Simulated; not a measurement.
# Ni4Sb4Dy4, PBE: a self-consistent calculation at fixed positions

Program: an electronic-structure code (development build), plane waves with its own PAW datasets. The cell is disordered. It was generated, and needn't be a real material.

## Input

Lengths are in Å, energies in eV and positions fractional. Keys for the starting density, mixing and convergence are left out.

```yaml
crystal:
  lattice:
    - [6.143738, -1.098065, -0.604109]
    - [0.118336, 6.55889, -1.056798]
    - [0.668476, 0.78684, 6.709829]
  atoms:
    - { symbol: Ni, position: [0.567672, 0.649462, 0.942111] }
    - { symbol: Ni, position: [0.71087, 0.032033, 0.100272] }
    - { symbol: Ni, position: [0.752106, 0.530631, 0.605006] }
    - { symbol: Ni, position: [0.688575, 0.057569, 0.470446] }
    - { symbol: Sb, position: [0.877489, 0.711323, 0.286848] }
    - { symbol: Sb, position: [0.955365, 0.830941, 0.884991] }
    - { symbol: Sb, position: [0.074941, 0.322957, 0.574178] }
    - { symbol: Sb, position: [0.456813, 0.454832, 0.316022] }
    - { symbol: Dy, position: [0.307568, 0.753852, 0.609291] }
    - { symbol: Dy, position: [0.260724, 0.022705, 0.21132] }
    - { symbol: Dy, position: [0.020731, 0.388637, 0.01305] }
    - { symbol: Dy, position: [0.463551, 0.223311, 0.801615] }
kpoints:
  mp_grid: { grid: [3, 3, 3], shift: [0.0, 0.5, 0.5] }
magnetization:
  spin_polarized: false
scf:
  occupations: { method: fermi_dirac }
  lower_state_search: "off"
hamiltonian:
  pseudopotentials: { kind: paw }
  xc: pbe
basis:
  ecutwfc: 420
```

## Result

- Free energy: -91706.0783 eV per cell, -7642.1732 eV per atom (its zero depends on the PAW datasets)
- Energy extrapolated to zero smearing: -91704.4940 eV per cell
- Valence electrons: 212
- k-points at the start of the run: 14
- Spin: not polarised

Electrons near each atom are the smooth valence density's integral over a sphere (radii in Å: Ni 1.38, Sb 1.40, Dy 1.40). The spheres may overlap, only waves up to 11 Å⁻¹ are summed, and the values aren't ionic charges.

| Atom | Electrons |
|---|---|
| Ni 1 | 17.38 |
| Ni 2 | 17.48 |
| Ni 3 | 17.53 |
| Ni 4 | 17.26 |
| Sb 5 | 13.20 |
| Sb 6 | 13.23 |
| Sb 7 | 13.22 |
| Sb 8 | 13.16 |
| Dy 9 | 17.97 |
| Dy 10 | 17.98 |
| Dy 11 | 17.93 |
| Dy 12 | 17.93 |

Long-wave Fourier components of the smooth valence density, as its integral over the cell times exp(-iG·r), in electrons:

| h k l | d, Å | Re | Im |
|---|---|---|---|
| 0 0 1 | 6.781 | 3.16 | 2.50 |
| 0 1 0 | 6.573 | -2.06 | 2.55 |
| 1 0 0 | 6.207 | -11.7 | 18.5 |
| 1 -1 0 | 4.868 | 1.37 | -3.63 |
| 0 1 -1 | 4.827 | 9.44 | 22.3 |
| 1 0 -1 | 4.636 | 3.45 | 8.62 |
| 0 1 1 | 4.619 | 6.17 | -21.9 |
| 1 0 1 | 4.522 | 7.91 | -3.37 |
| 1 1 0 | 4.225 | -15.3 | 1.77 |
| 1 -1 1 | 3.979 | 21.5 | -1.56 |
| 1 -1 -1 | 3.930 | 11.5 | 10.6 |
| 1 1 -1 | 3.661 | -20.7 | -2.84 |
| 1 1 1 | 3.515 | -3.23 | 7.04 |
| 0 0 2 | 3.390 | 17.0 | -13.2 |

This state isn't known to be the ground state.
